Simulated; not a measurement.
# Cu4Sc4O8, PBE +U: a self-consistent calculation at fixed positions

Program: an electronic-structure code (development build), plane waves with its own PAW datasets. The cell matches entry 4000167 of the Crystallography Open Database, at 1.013 times its volume per atom.

## Input

Lengths are in Å, energies in eV and positions fractional. Keys for the starting density, mixing and convergence are left out.

```yaml
crystal:
  lattice:
    - [1.62812547, 2.81999848, 0.0]
    - [4.88437641, -2.81999848, 0.0]
    - [0.0, 0.0, 11.48053928]
  atoms:
    - { symbol: Cu, position: [0.0, 0.3333, 0.25], spin: 1.0 }
    - { symbol: Cu, position: [0.5, 0.8333, 0.25], spin: 1.0 }
    - { symbol: Cu, position: [0.49995, 0.16665, 0.75], spin: 1.0 }
    - { symbol: Cu, position: [0.99995, 0.66665, 0.75], spin: 1.0 }
    - { symbol: Sc, position: [0.0, 0.0, 0.0], spin: 0.0 }
    - { symbol: Sc, position: [0.5, 0.5, 0.0], spin: 0.0 }
    - { symbol: Sc, position: [0.0, 0.0, 0.5], spin: 0.0 }
    - { symbol: Sc, position: [0.5, 0.5, 0.5], spin: 0.0 }
    - { symbol: O, position: [0.0, 0.3333, 0.08994], spin: 0.0 }
    - { symbol: O, position: [0.5, 0.8333, 0.08994], spin: 0.0 }
    - { symbol: O, position: [0.49995, 0.16665, 0.58994], spin: 0.0 }
    - { symbol: O, position: [0.99995, 0.66665, 0.58994], spin: 0.0 }
    - { symbol: O, position: [0.0, 0.3333, 0.41006], spin: 0.0 }
    - { symbol: O, position: [0.5, 0.8333, 0.41006], spin: 0.0 }
    - { symbol: O, position: [5.0e-05, 0.66665, 0.91006], spin: 0.0 }
    - { symbol: O, position: [0.50005, 0.16665, 0.91006], spin: 0.0 }
kpoints:
  mp_grid: { grid: [6, 3, 2], shift: [0.0, 0.0, 0.0] }
magnetization:
  spin_polarized: true
scf:
  occupations: { method: fermi_dirac, width: 0.0215 }
hamiltonian:
  pseudopotentials: { kind: paw }
  xc: pbe
  hubbard:
    projectors: all-electron-ortho-atomic
    sites: [{ species: Cu, l: d, u_eff: 1.27 }]
total_charge: 1
basis:
  ecutwfc: 420
```

## Result

- Free energy: -39609.4292 eV per cell, -2475.5893 eV per atom (its zero depends on the PAW datasets)
- Energy extrapolated to zero smearing: -39609.4245 eV per cell
- Valence electrons: 167
- k-points at the start of the run: 20
- Spin: collinear
- Total spin moment of the cell: about 1.0 μB

Electrons near each atom are the smooth valence density's integral over a sphere (radii in Å: Cu 1.40, Sc 1.40, O 0.95). The spheres may overlap, only waves up to 11 Å⁻¹ are summed, and the values aren't ionic charges. The spin moments are the program's own, from other spheres that don't overlap.

| Atom | Electrons | Spin moment, μB |
|---|---|---|
| Cu 1 | 18.84 | 0.20 |
| Cu 2 | 18.84 | 0.20 |
| Cu 3 | 18.84 | 0.20 |
| Cu 4 | 18.84 | 0.20 |
| Sc 5 | 9.81 | 0.00 |
| Sc 6 | 9.81 | 0.00 |
| Sc 7 | 9.80 | 0.00 |
| Sc 8 | 9.80 | 0.00 |
| O 9 | 5.74 | 0.01 |
| O 10 | 5.74 | 0.01 |
| O 11 | 5.74 | 0.01 |
| O 12 | 5.74 | 0.01 |
| O 13 | 5.74 | 0.01 |
| O 14 | 5.74 | 0.01 |
| O 15 | 5.74 | 0.01 |
| O 16 | 5.74 | 0.01 |

Long-wave Fourier components of the smooth valence density, as its integral over the cell times exp(-iG·r), in electrons:

| h k l | d, Å | Re | Im |
|---|---|---|---|
| 0 0 2 | 5.740 | -14.3 | 0.00 |
| 0 0 4 | 2.870 | 59.0 | 0.00 |
| 1 -1 0 | 2.820 | -21.7 | 0.00 |
| 0 2 0 | 2.820 | -21.7 | -0.01 |
| 1 1 0 | 2.820 | -21.7 | -0.01 |
| 1 -1 1 | 2.739 | 63.7 | 0.00 |
| 1 -1 -1 | 2.739 | -63.7 | 0.00 |
| 0 2 1 | 2.739 | 63.7 | 0.02 |
| 0 2 -1 | 2.739 | -63.7 | -0.02 |
| 1 1 1 | 2.739 | -63.7 | -0.02 |
| 1 1 -1 | 2.739 | 63.7 | 0.02 |
| 1 -1 2 | 2.531 | 41.4 | 0.00 |
| 1 -1 -2 | 2.531 | 41.4 | 0.01 |
| 0 2 2 | 2.531 | 41.4 | 0.01 |

This state isn't known to be the ground state.
